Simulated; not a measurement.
# Cs2PbCl6, PBEsol: a self-consistent calculation at fixed positions

Program: an electronic-structure code (development build), plane waves with its own PAW datasets. The cell is a known structure type with other elements put in, at an estimated volume, with no exact symmetry. It was generated, and needn't be a real material.

## Input

Lengths are in Å, energies in eV and positions fractional. Keys for the starting density, mixing and convergence are left out.

```yaml
crystal:
  lattice:
    - [0.07484392, 5.35265548, 5.22528212]
    - [5.19681639, 0.11742608, 5.18269995]
    - [5.23411298, 5.3473699, 0.0801285]
  atoms:
    - { symbol: Cs, position: [0.245062, 0.255251, 0.252073] }
    - { symbol: Cs, position: [0.725115, 0.756012, 0.757493] }
    - { symbol: Pb, position: [0.000433, 0.981765, 0.011795] }
    - { symbol: Cl, position: [0.759687, 0.236898, 0.268378] }
    - { symbol: Cl, position: [0.248387, 0.733867, 0.245225] }
    - { symbol: Cl, position: [0.242416, 0.772854, 0.770677] }
    - { symbol: Cl, position: [0.770067, 0.241079, 0.74323] }
    - { symbol: Cl, position: [0.256092, 0.222813, 0.750171] }
    - { symbol: Cl, position: [0.739974, 0.734335, 0.275516] }
kpoints:
  mp_grid: { grid: [3, 3, 3], shift: [0.0, 0.0, 0.0] }
magnetization:
  spin_polarized: false
scf:
  occupations: { method: methfessel_paxton, width: 0.0124 }
  lower_state_search: "off"
hamiltonian:
  pseudopotentials: { kind: paw }
  xc: pbesol
basis:
  ecutwfc: 420
```

## Result

- Free energy: -29303.1250 eV per cell, -3255.9028 eV per atom (its zero depends on the PAW datasets)
- Energy extrapolated to zero smearing: -29303.1250 eV per cell
- Valence electrons: 74
- k-points at the start of the run: 14
- Spin: not polarised

Electrons near each atom are the smooth valence density's integral over a sphere (radii in Å: Cs 1.40, Pb 1.40, Cl 1.28). The spheres may overlap, only waves up to 11 Å⁻¹ are summed, and the values aren't ionic charges.

| Atom | Electrons |
|---|---|
| Cs 1 | 6.68 |
| Cs 2 | 6.68 |
| Pb 3 | 12.01 |
| Cl 4 | 6.12 |
| Cl 5 | 6.17 |
| Cl 6 | 6.25 |
| Cl 7 | 6.14 |
| Cl 8 | 6.17 |
| Cl 9 | 6.13 |

Long-wave Fourier components of the smooth valence density, as the integral over the cell of the density times exp(-iG·r), in electrons:

| h k l | d, Å | Re | Im |
|---|---|---|---|
| 1 1 1 | 6.120 | 14.7 | 0.38 |
| 1 0 0 | 6.005 | 11.5 | -0.15 |
| 0 0 1 | 5.996 | 10.7 | -0.79 |
| 0 1 0 | 5.941 | 12.9 | 1.24 |
| 1 0 1 | 5.289 | 9.94 | -3.60 |
| 0 1 1 | 5.177 | 10.2 | 4.81 |
| 1 1 0 | 5.163 | 10.0 | -1.32 |
| 1 1 2 | 3.740 | 8.75 | 1.21 |
| 2 1 1 | 3.739 | 8.27 | -0.83 |
| 1 2 1 | 3.668 | 8.56 | 2.36 |
| 1 -1 0 | 3.661 | 8.20 | -0.02 |
| 0 1 -1 | 3.652 | 8.09 | 0.15 |
| 1 0 -1 | 3.643 | 8.14 | -1.01 |
| 2 1 2 | 3.218 | 7.01 | -0.48 |

This state isn't known to be the ground state.
